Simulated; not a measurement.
# Sn2Ca2O6, r2SCAN0: a self-consistent calculation at fixed positions

Program: an electronic-structure code (development build), plane waves with its own PAW datasets. The cell is strained, with displaced atoms. It was generated, and needn't be a real material.

## Input

Lengths are in Å, energies in eV and positions fractional. Keys for the starting density, mixing and convergence are left out.

```yaml
crystal:
  lattice:
    - [2.48481, -1.918364, -4.409778]
    - [-0.061878, 3.02205, -4.335209]
    - [3.555265, 1.892592, 4.474075]
  atoms:
    - { symbol: Sn, position: [0.164755, 0.162333, 0.485295] }
    - { symbol: Sn, position: [0.829228, 0.854654, 0.533358] }
    - { symbol: Ca, position: [0.365582, 0.373638, 0.106539] }
    - { symbol: Ca, position: [0.632745, 0.624508, 0.905535] }
    - { symbol: O, position: [0.54987, 0.94232, 0.722324] }
    - { symbol: O, position: [0.188577, 0.567189, 0.709161] }
    - { symbol: O, position: [0.961492, 0.206509, 0.719407] }
    - { symbol: O, position: [0.433008, 0.027826, 0.269182] }
    - { symbol: O, position: [0.777817, 0.435114, 0.278558] }
    - { symbol: O, position: [0.02485, 0.816969, 0.286245] }
kpoints:
  mp_grid: { grid: [3, 3, 2], shift: [0, 0, 0] }
magnetization:
  spin_polarized: false
scf:
  occupations: { method: methfessel_paxton, width: 0.2982 }
hamiltonian:
  pseudopotentials: { kind: paw }
  xc: r2scan0
basis:
  ecutwfc: 500
```

## Result

The hybrid ran on the mesh above. Its free energy and density were then corrected to a 4×4×4 mesh, by adding the change that an r2SCAN run showed between the two meshes.

- Free energy: -19137.5693 eV per cell, -1913.7569 eV per atom (its zero depends on the PAW datasets)
- Valence electrons: 84
- k-points at the start of the run: 10
- Spin: not polarised

Electrons near each atom are the smooth valence density's integral over a sphere (radii in Å: Sn 1.40, Ca 1.40, O 0.95). The spheres may overlap, only waves up to 11 Å⁻¹ are summed, and the values aren't ionic charges.

| Atom | Electrons |
|---|---|
| Sn 1 | 12.90 |
| Sn 2 | 12.78 |
| Ca 3 | 8.63 |
| Ca 4 | 8.62 |
| O 5 | 5.81 |
| O 6 | 5.85 |
| O 7 | 5.85 |
| O 8 | 5.80 |
| O 9 | 5.80 |
| O 10 | 5.83 |

Long-wave Fourier components of the smooth valence density, as the integral over the cell of the density times exp(-iG·r), in electrons:

| h k l | d, Å | Re | Im |
|---|---|---|---|
| 0 0 1 | 5.155 | -15.6 | 0.63 |
| 1 0 0 | 4.574 | 4.08 | 0.40 |
| 0 1 0 | 4.488 | 5.68 | 0.11 |
| 1 1 -1 | 4.396 | 4.97 | 0.92 |
| 1 0 -1 | 4.102 | -14.0 | -1.17 |
| 0 1 -1 | 4.013 | -13.6 | 0.24 |
| 1 1 0 | 3.913 | -12.6 | -1.33 |
| 1 0 1 | 2.996 | -18.5 | 1.67 |
| 0 1 1 | 2.982 | -19.7 | 0.35 |
| 1 1 -2 | 2.969 | -19.3 | -1.14 |
| 1 -1 0 | 2.778 | 14.2 | 0.90 |
| 2 1 -1 | 2.702 | 12.1 | 0.01 |
| 1 2 -1 | 2.641 | 13.0 | 0.24 |
| 1 0 -2 | 2.614 | 7.85 | 0.23 |

This state isn't known to be the ground state.
